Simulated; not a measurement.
# Ga4Sc6S15Na2, r2SCAN: a self-consistent calculation at fixed positions

Program: an electronic-structure code (development build), plane waves with its own PAW datasets. The cell is a crystal's, with a point defect. It was generated, and needn't be a real material.

## Input

Lengths are in Å, energies in eV and positions fractional. Keys for the starting density, mixing and convergence are left out.

```yaml
crystal:
  lattice:
    - [3.828557, 6.811377, -0.114833]
    - [-3.896089, 6.744163, 6.115273]
    - [4.005788, -7.019905, 6.4819]
  atoms:
    - { symbol: Ga, position: [0.674875, 0.033026, 0.363735] }
    - { symbol: Ga, position: [0.657261, 0.533255, 0.866154] }
    - { symbol: Ga, position: [0.34027, 0.478105, 0.132028] }
    - { symbol: Ga, position: [0.354118, 0.946234, 0.62824] }
    - { symbol: Sc, position: [0.493287, 0.74658, 0.261401] }
    - { symbol: Sc, position: [0.491912, 0.240342, 0.764631] }
    - { symbol: Sc, position: [0.023101, 0.721376, 0.254154] }
    - { symbol: Sc, position: [0.992894, 0.256043, 0.748015] }
    - { symbol: Sc, position: [0.476966, 0.00846, 0.996039] }
    - { symbol: Sc, position: [0.512452, 0.486977, 0.490921] }
    - { symbol: S, position: [0.686891, 0.733085, 0.065899] }
    - { symbol: S, position: [0.647399, 0.235056, 0.549996] }
    - { symbol: S, position: [0.345268, 0.772304, 0.449353] }
    - { symbol: S, position: [0.367328, 0.014616, 0.204852] }
    - { symbol: S, position: [0.346042, 0.51815, 0.70729] }
    - { symbol: S, position: [0.828978, 0.824183, 0.440167] }
    - { symbol: S, position: [0.817112, 0.289694, 0.930518] }
    - { symbol: S, position: [0.812348, 0.032836, 0.207309] }
    - { symbol: S, position: [0.831885, 0.533083, 0.70891] }
    - { symbol: S, position: [0.162122, 0.483093, 0.288924] }
    - { symbol: S, position: [0.169758, 0.981266, 0.788458] }
    - { symbol: S, position: [0.190326, 0.69573, 0.065383] }
    - { symbol: S, position: [0.184854, 0.223159, 0.570636] }
    - { symbol: S, position: [0.624388, 0.49058, 0.2969] }
    - { symbol: S, position: [0.646259, 0.969192, 0.789908] }
    - { symbol: Na, position: [0.010627, 0.262621, 0.254963] }
    - { symbol: Na, position: [0.01908, 0.737324, 0.764993] }
kpoints:
  mp_grid: { grid: [3, 2, 2], shift: [0.5, 0.0, 0.0] }
magnetization:
  spin_polarized: false
scf:
  occupations: { method: fermi_dirac }
  lower_state_search: "off"
hamiltonian:
  pseudopotentials: { kind: paw }
  xc: r2scan
basis:
  ecutwfc: 500
```

## Result

- Free energy: -44607.9570 eV per cell, -1652.1466 eV per atom (its zero depends on the PAW datasets)
- Energy extrapolated to zero smearing: -44607.9495 eV per cell
- Valence electrons: 226
- k-points at the start of the run: 8
- Spin: not polarised

Electrons near each atom are the smooth valence density's integral over a sphere (radii in Å: Ga 1.40, Sc 1.40, S 1.32, Na 1.40). The spheres may overlap, only waves up to 11 Å⁻¹ are summed, and the values aren't ionic charges.

| Atom | Electrons |
|---|---|
| Ga 1 | 12.40 |
| Ga 2 | 11.94 |
| Ga 3 | 12.30 |
| Ga 4 | 12.05 |
| Sc 5 | 9.54 |
| Sc 6 | 9.45 |
| Sc 7 | 9.67 |
| Sc 8 | 9.36 |
| Sc 9 | 9.32 |
| Sc 10 | 9.47 |
| S 11 | 5.34 |
| S 12 | 5.40 |
| S 13 | 5.48 |
| S 14 | 5.40 |
| S 15 | 5.31 |
| S 16 | 5.48 |
| S 17 | 5.36 |
| S 18 | 5.33 |
| S 19 | 5.32 |
| S 20 | 5.49 |
| S 21 | 5.35 |
| S 22 | 5.49 |
| S 23 | 5.31 |
| S 24 | 5.53 |
| S 25 | 5.38 |
| Na 26 | 8.16 |
| Na 27 | 8.22 |

Long-wave Fourier components of the smooth valence density, as its integral over the cell times exp(-iG·r), in electrons:

| h k l | d, Å | Re | Im |
|---|---|---|---|
| 0 0 1 | 9.418 | -5.33 | -2.49 |
| 0 1 0 | 9.082 | -2.92 | 6.65 |
| 1 1 -1 | 6.841 | -27.8 | -1.08 |
| 0 1 -1 | 6.813 | -29.9 | 1.76 |
| 1 0 -1 | 6.723 | 4.93 | 0.47 |
| 1 0 0 | 6.711 | -30.6 | 1.43 |
| 1 1 0 | 6.552 | 3.61 | -0.82 |
| 0 1 1 | 6.293 | 11.9 | 5.71 |
| 1 1 -2 | 4.880 | 5.21 | -7.47 |
| 1 0 -2 | 4.735 | 12.6 | 2.77 |
| 1 0 1 | 4.723 | 1.12 | 2.27 |
| 1 2 -1 | 4.722 | -8.49 | -5.95 |
| 0 0 2 | 4.709 | -44.3 | 2.00 |
| 1 -1 0 | 4.696 | -9.98 | 4.29 |

This state isn't known to be the ground state.
